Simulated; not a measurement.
# Au2Sm2, PBE: a self-consistent calculation at fixed positions

Program: an electronic-structure code (development build), plane waves with its own PAW datasets. The cell is disordered. It was generated, and needn't be a real material.

## Input

Lengths are in Å, energies in eV and positions fractional. Keys for the starting density, mixing and convergence are left out.

```yaml
crystal:
  lattice:
    - [5.232966, 0.716075, -0.24636]
    - [-0.203066, 3.809086, -0.028191]
    - [-0.520053, 0.130763, 5.007172]
  atoms:
    - { symbol: Au, position: [0.718782, 0.807295, 0.209684] }
    - { symbol: Au, position: [0.089595, 0.727619, 0.920731] }
    - { symbol: Sm, position: [0.566061, 0.604451, 0.694831] }
    - { symbol: Sm, position: [0.116327, 0.227997, 0.372215] }
kpoints:
  mp_grid: { grid: [4, 5, 4], shift: [0.0, 0.5, 0.5] }
magnetization:
  spin_polarized: false
scf:
  occupations: { method: fermi_dirac }
  lower_state_search: "off"
hamiltonian:
  pseudopotentials: { kind: paw }
  xc: pbe
basis:
  ecutwfc: 420
```

## Result

- Free energy: -42780.1802 eV per cell, -10695.0450 eV per atom (its zero depends on the PAW datasets)
- Energy extrapolated to zero smearing: -42779.4349 eV per cell
- Valence electrons: 70
- k-points at the start of the run: 40
- Spin: not polarised

Electrons near each atom are the smooth valence density's integral over a sphere (radii in Å: Au 1.40, Sm 1.40). The spheres may overlap, only waves up to 11 Å⁻¹ are summed, and the values aren't ionic charges.

| Atom | Electrons |
|---|---|
| Au 1 | 18.03 |
| Au 2 | 17.97 |
| Sm 3 | 13.86 |
| Sm 4 | 13.81 |

Long-wave Fourier components of the smooth valence density, as its integral over the cell times exp(-iG·r), in electrons:

| h k l | d, Å | Re | Im |
|---|---|---|---|
| 1 0 0 | 5.212 | 8.30 | 3.82 |
| 0 0 1 | 4.979 | 5.07 | -5.03 |
| 1 0 -1 | 3.899 | -0.24 | 6.90 |
| 0 1 0 | 3.799 | -3.98 | 22.9 |
| 1 0 1 | 3.361 | 14.2 | -5.53 |
| 1 1 0 | 3.206 | -7.89 | -2.39 |
| 0 1 1 | 3.075 | -5.17 | 5.04 |
| 0 1 -1 | 2.968 | 7.11 | 28.8 |
| 1 -1 0 | 2.950 | 17.1 | 4.81 |
| 1 1 -1 | 2.772 | 4.21 | -3.20 |
| 1 -1 -1 | 2.672 | -21.3 | -0.70 |
| 1 1 1 | 2.625 | 1.74 | 33.3 |
| 2 0 0 | 2.606 | 0.85 | -25.9 |
| 0 0 2 | 2.490 | -8.87 | 6.01 |

This state isn't known to be the ground state.
